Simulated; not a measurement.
# Fe2In4S8, a composed functional: a self-consistent calculation at fixed positions

Program: an electronic-structure code (development build), plane waves with its own PAW datasets. The cell is a slab in vacuum. It was generated, and needn't be a real material.

## Input

Lengths are in Å, energies in eV and positions fractional. Keys for the starting density, mixing and convergence are left out.

```yaml
crystal:
  lattice:
    - [7.399495, 0.0, 0.0]
    - [3.698548, 6.437637, 0.0]
    - [0.0, 0.0, 22.06920209]
  atoms:
    - { symbol: Fe, position: [0.274694, 0.26673, 0.58888876] }
    - { symbol: Fe, position: [0.248417, 0.297812, 0.38515212] }
    - { symbol: In, position: [0.795654, 0.795748, 0.48866969] }
    - { symbol: In, position: [0.961469, 0.93169, 0.61484788] }
    - { symbol: In, position: [0.731252, 0.294045, 0.49835317] }
    - { symbol: In, position: [0.265654, 0.799105, 0.47814663] }
    - { symbol: S, position: [0.473774, 0.401197, 0.4140431] }
    - { symbol: S, position: [0.941343, 0.939259, 0.40354361] }
    - { symbol: S, position: [0.401784, 0.940214, 0.41261764] }
    - { symbol: S, position: [0.618748, 0.054824, 0.5538103] }
    - { symbol: S, position: [0.60552, 0.644408, 0.54498754] }
    - { symbol: S, position: [0.121215, 0.10487, 0.54424158] }
    - { symbol: S, position: [0.887876, 0.484923, 0.41551991] }
    - { symbol: S, position: [0.992406, 0.685352, 0.55932551] }
kpoints:
  mp_grid: { grid: [3, 3, 1], shift: [0.0, 0.0, 0.0] }
magnetization:
  spin_polarized: false
scf:
  occupations: { method: fermi_dirac }
  lower_state_search: "off"
hamiltonian:
  pseudopotentials: { kind: paw }
  xc: { exchange: { pbe: 0.65, b88: 0.35 }, correlation: pbesol }
efield:
  axis: 3
  dipole_correction: true
  amplitude: -0.046
basis:
  ecutwfc: 420
```

## Result

- Free energy: -38670.7243 eV per cell, -2762.1946 eV per atom (its zero depends on the PAW datasets)
- Energy extrapolated to zero smearing: -38670.3498 eV per cell
- Valence electrons: 132
- k-points at the start of the run: 5
- Spin: not polarised

Electrons near each atom are the smooth valence density's integral over a sphere (radii in Å: Fe 1.40, In 1.40, S 1.32). The spheres may overlap, only waves up to 11 Å⁻¹ are summed, and the values aren't ionic charges.

| Atom | Electrons |
|---|---|
| Fe 1 | 15.23 |
| Fe 2 | 15.26 |
| In 3 | 12.13 |
| In 4 | 11.73 |
| In 5 | 11.43 |
| In 6 | 11.57 |
| S 7 | 5.24 |
| S 8 | 5.10 |
| S 9 | 5.28 |
| S 10 | 5.54 |
| S 11 | 5.33 |
| S 12 | 5.39 |
| S 13 | 5.14 |
| S 14 | 5.97 |

Long-wave Fourier components of the smooth valence density, as its integral over the cell times exp(-iG·r), in electrons:

| h k l | d, Å | Re | Im |
|---|---|---|---|
| 0 0 1 | 22.069 | -116 | -1.56 |
| 0 0 2 | 11.035 | 74.8 | 1.49 |
| 0 0 3 | 7.356 | -27.1 | 0.79 |
| 0 1 0 | 6.438 | 11.8 | -8.89 |
| 1 0 0 | 6.416 | 10.0 | -10.9 |
| 1 1 0 | 6.415 | -10.1 | 12.7 |
| 0 1 1 | 6.180 | -13.4 | 13.7 |
| 0 1 -1 | 6.180 | -6.42 | -3.62 |
| 1 0 1 | 6.161 | -12.1 | 12.5 |
| 1 0 -1 | 6.161 | -2.59 | -0.12 |
| 1 1 1 | 6.160 | 2.38 | -4.67 |
| 1 1 -1 | 6.160 | 11.4 | -13.8 |
| 0 1 2 | 5.561 | 8.64 | -7.90 |
| 0 1 -2 | 5.561 | 2.19 | 17.4 |

This state isn't known to be the ground state.
